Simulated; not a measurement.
# VNa15F16, PBE: a self-consistent calculation at fixed positions

Program: an electronic-structure code (development build), plane waves with its own PAW datasets. The cell is a crystal's, with a point defect. It was generated, and needn't be a real material.

## Input

Lengths are in Å, energies in eV and positions fractional. Keys for the starting density, mixing and convergence are left out.

```yaml
crystal:
  lattice:
    - [-4.58955499, 4.58955499, 4.58955499]
    - [4.58955499, -4.58955499, 4.58955499]
    - [4.58955499, 4.58955499, -4.58955499]
  atoms:
    - { symbol: V, position: [0.0, 0.0, 0.0], spin: 2.0 }
    - { symbol: Na, position: [0.0, 0.25, 0.75] }
    - { symbol: Na, position: [0.0, 0.5, 0.5] }
    - { symbol: Na, position: [0.0, 0.75, 0.25] }
    - { symbol: Na, position: [0.25, 0.0, 0.75] }
    - { symbol: Na, position: [0.25, 0.25, 0.5] }
    - { symbol: Na, position: [0.25, 0.5, 0.25] }
    - { symbol: Na, position: [0.25, 0.75, 0.0] }
    - { symbol: Na, position: [0.5, 0.0, 0.5] }
    - { symbol: Na, position: [0.5, 0.25, 0.25] }
    - { symbol: Na, position: [0.5, 0.5, 0.0] }
    - { symbol: Na, position: [0.5, 0.75, 0.75] }
    - { symbol: Na, position: [0.75, 0.0, 0.25] }
    - { symbol: Na, position: [0.75, 0.25, 0.0] }
    - { symbol: Na, position: [0.75, 0.5, 0.75] }
    - { symbol: Na, position: [0.75, 0.75, 0.5] }
    - { symbol: F, position: [0.5, 0.5, 0.5] }
    - { symbol: F, position: [0.5, 0.75, 0.25] }
    - { symbol: F, position: [0.5, 0.0, 0.0] }
    - { symbol: F, position: [0.5, 0.25, 0.75] }
    - { symbol: F, position: [0.75, 0.5, 0.25] }
    - { symbol: F, position: [0.74730273, 0.74730273, 0.0] }
    - { symbol: F, position: [0.74730273, 0.0, 0.74730273] }
    - { symbol: F, position: [0.75, 0.25, 0.5] }
    - { symbol: F, position: [0.0, 0.5, 0.0] }
    - { symbol: F, position: [0.0, 0.74730273, 0.74730273] }
    - { symbol: F, position: [0.0, 0.0, 0.5] }
    - { symbol: F, position: [0.0, 0.25269727, 0.25269727] }
    - { symbol: F, position: [0.25, 0.5, 0.75] }
    - { symbol: F, position: [0.25, 0.75, 0.5] }
    - { symbol: F, position: [0.25269727, 0.0, 0.25269727] }
    - { symbol: F, position: [0.25269727, 0.25269727, 0.0] }
kpoints:
  mp_grid: { grid: [3, 3, 3], shift: [0.0, 0.0, 0.0] }
magnetization:
  spin_polarized: true
scf:
  occupations: { method: fermi_dirac, width: 0.0959 }
hamiltonian:
  pseudopotentials: { kind: paw }
  xc: pbe
basis:
  ecutwfc: 420
total_charge: 2
```

## Result

- Free energy: -38190.5657 eV per cell, -1193.4552 eV per atom (its zero depends on the PAW datasets)
- Energy extrapolated to zero smearing: -38190.4274 eV per cell
- Valence electrons: 258
- k-points at the start of the run: 4
- Spin: collinear

Electrons near each atom are the smooth valence density's integral over a sphere (radii in Å: V 1.40, Na 1.40, F 0.96). The spheres may overlap, only waves up to 11 Å⁻¹ are summed, and the values aren't ionic charges. The spin moments are the program's own, from other spheres that don't overlap.

| Atom | Electrons | Spin moment, μB |
|---|---|---|
| V 1 | 11.37 | 1.96 |
| Na 2 | 8.48 | 0.00 |
| Na 3 | 8.47 | 0.00 |
| Na 4 | 8.48 | 0.00 |
| Na 5 | 8.48 | 0.00 |
| Na 6 | 8.48 | 0.00 |
| Na 7 | 8.48 | 0.00 |
| Na 8 | 8.48 | 0.00 |
| Na 9 | 8.47 | 0.00 |
| Na 10 | 8.48 | 0.00 |
| Na 11 | 8.47 | 0.00 |
| Na 12 | 8.48 | 0.00 |
| Na 13 | 8.48 | 0.00 |
| Na 14 | 8.48 | 0.00 |
| Na 15 | 8.48 | 0.00 |
| Na 16 | 8.48 | 0.00 |
| F 17 | 6.71 | 0.00 |
| F 18 | 6.71 | 0.00 |
| F 19 | 6.71 | 0.00 |
| F 20 | 6.71 | 0.00 |
| F 21 | 6.71 | 0.00 |
| F 22 | 6.68 | -0.01 |
| F 23 | 6.68 | -0.01 |
| F 24 | 6.71 | 0.00 |
| F 25 | 6.71 | 0.00 |
| F 26 | 6.68 | -0.01 |
| F 27 | 6.71 | 0.00 |
| F 28 | 6.68 | -0.01 |
| F 29 | 6.71 | 0.00 |
| F 30 | 6.71 | 0.00 |
| F 31 | 6.68 | -0.01 |
| F 32 | 6.68 | -0.01 |

Long-wave Fourier components of the smooth valence density, as its integral over the cell times exp(-iG·r), in electrons:

| h k l | d, Å | Re | Im |
|---|---|---|---|
| 0 0 1 | 6.491 | 2.37 | 0.00 |
| 0 1 0 | 6.491 | 2.37 | 0.00 |
| 0 1 -1 | 6.491 | 2.37 | 0.00 |
| 1 0 0 | 6.491 | 2.37 | 0.00 |
| 1 0 -1 | 6.491 | 2.37 | 0.00 |
| 1 -1 0 | 6.491 | 2.37 | 0.00 |
| 1 1 -1 | 4.590 | 2.20 | 0.00 |
| 1 -1 1 | 4.590 | 2.20 | 0.00 |
| 1 -1 -1 | 4.590 | 2.20 | 0.00 |
| 0 1 1 | 3.747 | 1.83 | 0.00 |
| 0 1 -2 | 3.747 | 1.83 | 0.00 |
| 0 2 -1 | 3.747 | 1.83 | 0.00 |
| 1 0 1 | 3.747 | 1.83 | 0.00 |
| 1 0 -2 | 3.747 | 1.83 | 0.00 |

This state isn't known to be the ground state.
